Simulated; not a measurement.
# Pd3Nd, a composed functional: a self-consistent calculation at fixed positions

Program: an electronic-structure code (development build), plane waves with its own PAW datasets. The cell matches entry 1523564 of the Crystallography Open Database, at 0.997 times its volume per atom.

## Input

Lengths are in Å, energies in eV and positions fractional. Keys for the starting density, mixing and convergence are left out.

```yaml
crystal:
  lattice:
    - [4.11575784, 0.0, 0.0]
    - [0.0, 4.11575784, 0.0]
    - [0.0, 0.0, 4.11575784]
  atoms:
    - { symbol: Pd, position: [0.0, 0.5, 0.5], spin: 1.0 }
    - { symbol: Pd, position: [0.5, 0.0, 0.5], spin: -1.0 }
    - { symbol: Pd, position: [0.5, 0.5, 0.0], spin: 1.0 }
    - { symbol: Nd, position: [0.0, 0.0, 0.0], spin: -3.0 }
kpoints:
  mp_grid: { grid: [3, 3, 3], shift: [0, 0, 0] }
magnetization:
  spin_polarized: true
scf:
  occupations: { method: fermi_dirac }
hamiltonian:
  pseudopotentials: { kind: paw }
  xc:
    exchange: pbe
    correlation: pbe
    exx: [{ coeff: 0.38, omega: 0.832 }, { coeff: 0.095 }]
basis:
  ecutwfc: 420
```

## Result

The hybrid ran on the mesh above. Its free energy and density were then corrected to a 5×5×5 mesh, by adding the change that a PBE run showed between the two meshes.

- Free energy: -28268.1463 eV per cell, -7067.0366 eV per atom (its zero depends on the PAW datasets)
- Valence electrons: 68
- Spin: collinear
- Total spin moment of the cell: about -3.3 μB

Electrons near each atom are the smooth valence density's integral over a sphere (radii in Å: Pd 1.40, Nd 1.40). The spheres may overlap, only waves up to 11 Å⁻¹ are summed, and the values aren't ionic charges. The spin moments are the program's own, from other spheres that don't overlap.

| Atom | Electrons | Spin moment, μB |
|---|---|---|
| Pd 1 | 17.42 | -0.01 |
| Pd 2 | 17.42 | -0.01 |
| Pd 3 | 17.42 | -0.01 |
| Nd 4 | 11.64 | -3.01 |

Long-wave Fourier components of the smooth valence density, as its integral over the cell times exp(-iG·r), in electrons:

| h k l | d, Å | Re | Im |
|---|---|---|---|
| 0 0 1 | 4.116 | -5.29 | 0.00 |
| 0 1 0 | 4.116 | -5.29 | 0.00 |
| 1 0 0 | 4.116 | -5.29 | 0.00 |
| 0 1 1 | 2.910 | -5.17 | 0.00 |
| 0 1 -1 | 2.910 | -5.17 | 0.00 |
| 1 0 1 | 2.910 | -5.17 | 0.00 |
| 1 0 -1 | 2.910 | -5.17 | 0.00 |
| 1 1 0 | 2.910 | -5.17 | 0.00 |
| 1 -1 0 | 2.910 | -5.17 | 0.00 |
| 1 1 1 | 2.376 | 32.5 | 0.00 |
| 1 1 -1 | 2.376 | 32.5 | 0.00 |
| 1 -1 1 | 2.376 | 32.5 | 0.00 |
| 1 -1 -1 | 2.376 | 32.5 | 0.00 |
| 0 0 2 | 2.058 | 26.6 | 0.00 |

This state isn't known to be the ground state. An open f shell has many self-consistent states, and a run often ends in a higher one.
